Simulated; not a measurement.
# Rh3F9C, PBE: a self-consistent calculation at fixed positions

Program: an electronic-structure code (development build), plane waves with its own PAW datasets. The cell is a crystal's, with a point defect. It was generated, and needn't be a real material.

## Input

Lengths are in Å, energies in eV and positions fractional. Keys for the starting density, mixing and convergence are left out.

```yaml
crystal:
  lattice:
    - [2.479288, 4.337102, 0.018725]
    - [-2.552506, 4.379375, -0.008418]
    - [0.037877, 0.008304, 7.030747]
  atoms:
    - { symbol: Rh, position: [0.011085, 0.000848, 0.998448] }
    - { symbol: Rh, position: [0.31958, 0.348039, 0.672566] }
    - { symbol: Rh, position: [0.681338, 0.663869, 0.33223] }
    - { symbol: F, position: [0.659151, 0.991568, 0.511847] }
    - { symbol: F, position: [0.322667, 0.657123, 0.503368] }
    - { symbol: F, position: [0.993323, 0.334511, 0.504764] }
    - { symbol: F, position: [0.164323, 0.661781, 0.165424] }
    - { symbol: F, position: [0.16705, 0.167879, 0.17131] }
    - { symbol: F, position: [0.651009, 0.173482, 0.165831] }
    - { symbol: F, position: [0.829946, 0.334381, 0.834418] }
    - { symbol: F, position: [0.3331, 0.83983, 0.852785] }
    - { symbol: F, position: [0.836119, 0.828171, 0.834039] }
    - { symbol: C, position: [0.979861, 0.041856, 0.397091] }
kpoints:
  mp_grid: { grid: [4, 4, 3], shift: [0.5, 0.5, 0.5] }
magnetization:
  spin_polarized: false
scf:
  occupations: { method: fermi_dirac }
  lower_state_search: "off"
hamiltonian:
  pseudopotentials: { kind: paw }
  xc: pbe
basis:
  ecutwfc: 420
```

## Result

- Free energy: -26715.2364 eV per cell, -2055.0182 eV per atom (its zero depends on the PAW datasets)
- Energy extrapolated to zero smearing: -26715.0555 eV per cell
- Valence electrons: 118
- k-points at the start of the run: 24
- Spin: not polarised

Electrons near each atom are the smooth valence density's integral over a sphere (radii in Å: Rh 1.40, F 0.96, C 1.06). The spheres may overlap, only waves up to 11 Å⁻¹ are summed, and the values aren't ionic charges.

| Atom | Electrons |
|---|---|
| Rh 1 | 17.78 |
| Rh 2 | 15.91 |
| Rh 3 | 15.87 |
| F 4 | 6.67 |
| F 5 | 6.67 |
| F 6 | 6.71 |
| F 7 | 6.68 |
| F 8 | 6.70 |
| F 9 | 6.67 |
| F 10 | 6.70 |
| F 11 | 6.81 |
| F 12 | 6.68 |
| C 13 | 3.05 |

Long-wave Fourier components of the smooth valence density, as its integral over the cell times exp(-iG·r), in electrons:

| h k l | d, Å | Re | Im |
|---|---|---|---|
| 0 0 1 | 7.030 | -1.38 | -1.38 |
| 0 1 0 | 4.389 | 6.73 | -0.23 |
| 1 1 0 | 4.358 | 6.88 | -0.14 |
| 1 0 0 | 4.326 | 10.5 | -0.82 |
| 0 1 -1 | 3.737 | 11.3 | 1.94 |
| 0 1 1 | 3.710 | 28.6 | -1.44 |
| 1 1 1 | 3.708 | 9.94 | -2.00 |
| 1 0 1 | 3.702 | 27.2 | -2.81 |
| 1 1 -1 | 3.700 | 29.3 | -0.44 |
| 1 0 -1 | 3.667 | 7.65 | -0.65 |
| 0 0 2 | 3.515 | 0.59 | 2.25 |
| 0 1 -2 | 2.755 | 35.5 | -0.84 |
| 1 0 2 | 2.742 | -10.8 | 1.24 |
| 1 1 2 | 2.739 | 37.3 | -0.05 |

This state isn't known to be the ground state.
